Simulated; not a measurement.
# O6KBrAs4, PBE: a self-consistent calculation at fixed positions

Program: an electronic-structure code (development build), plane waves with its own PAW datasets. The cell is a known structure type with other elements put in, then strained and with its atoms displaced. It was generated, and needn't be a real material.

## Input

Lengths are in Å, energies in eV and positions fractional. Keys for the starting density, mixing and convergence are left out.

```yaml
crystal:
  lattice:
    - [5.335784, 0.022022, -0.027514]
    - [-2.648821, 4.607626, 0.029701]
    - [-0.046521, 0.031128, 9.030543]
  atoms:
    - { symbol: O, position: [0.501302, 0.006495, 0.311014] }
    - { symbol: O, position: [0.496956, 0.495677, 0.311871] }
    - { symbol: O, position: [0.006974, 0.508434, 0.312092] }
    - { symbol: O, position: [0.001094, 0.486766, 0.697296] }
    - { symbol: O, position: [0.482364, 0.492794, 0.687272] }
    - { symbol: O, position: [0.498014, 0.989435, 0.694323] }
    - { symbol: K, position: [0.9883, 0.022421, 0.490503] }
    - { symbol: Br, position: [0.99237, 0.991953, 0.999204] }
    - { symbol: As, position: [0.348679, 0.660788, 0.20347] }
    - { symbol: As, position: [0.671095, 0.332067, 0.205598] }
    - { symbol: As, position: [0.32341, 0.665515, 0.79588] }
    - { symbol: As, position: [0.671643, 0.337207, 0.796904] }
kpoints:
  mp_grid: { grid: [4, 4, 2], shift: [0.5, 0.0, 0.5] }
magnetization:
  spin_polarized: false
scf:
  occupations: { method: fermi_dirac }
  lower_state_search: "off"
hamiltonian:
  pseudopotentials: { kind: paw }
  xc: pbe
basis:
  ecutwfc: 420
```

## Result

- Free energy: -27150.6243 eV per cell, -2262.5520 eV per atom (its zero depends on the PAW datasets)
- Energy extrapolated to zero smearing: -27150.6243 eV per cell
- Valence electrons: 112
- k-points at the start of the run: 16
- Spin: not polarised

Electrons near each atom are the smooth valence density's integral over a sphere (radii in Å: O 0.95, K 1.40, Br 1.40, As 1.40). The spheres may overlap, only waves up to 11 Å⁻¹ are summed, and the values aren't ionic charges.

| Atom | Electrons |
|---|---|
| O 1 | 5.76 |
| O 2 | 5.81 |
| O 3 | 5.73 |
| O 4 | 5.85 |
| O 5 | 5.73 |
| O 6 | 5.79 |
| K 7 | 7.79 |
| Br 8 | 6.04 |
| As 9 | 14.94 |
| As 10 | 15.00 |
| As 11 | 15.34 |
| As 12 | 14.84 |

Long-wave Fourier components of the smooth valence density, as its integral over the cell times exp(-iG·r), in electrons:

| h k l | d, Å | Re | Im |
|---|---|---|---|
| 0 0 1 | 9.030 | 1.54 | -0.32 |
| 1 0 0 | 4.637 | -23.1 | 0.34 |
| 0 1 0 | 4.618 | -24.1 | -1.26 |
| 1 -1 0 | 4.604 | -23.1 | 2.92 |
| 0 0 2 | 4.515 | -51.8 | 1.78 |
| 1 0 -1 | 4.134 | -5.86 | -1.03 |
| 0 1 1 | 4.123 | -5.09 | 0.90 |
| 1 -1 -1 | 4.122 | -4.78 | 0.63 |
| 1 0 1 | 4.116 | -3.15 | 1.46 |
| 0 1 -1 | 4.100 | -4.60 | 1.68 |
| 1 -1 1 | 4.081 | -5.05 | -3.40 |
| 1 0 -2 | 3.244 | 32.2 | -0.92 |
| 1 -1 -2 | 3.244 | 31.2 | 1.16 |
| 0 1 2 | 3.240 | 32.9 | 0.28 |

This state isn't known to be the ground state.
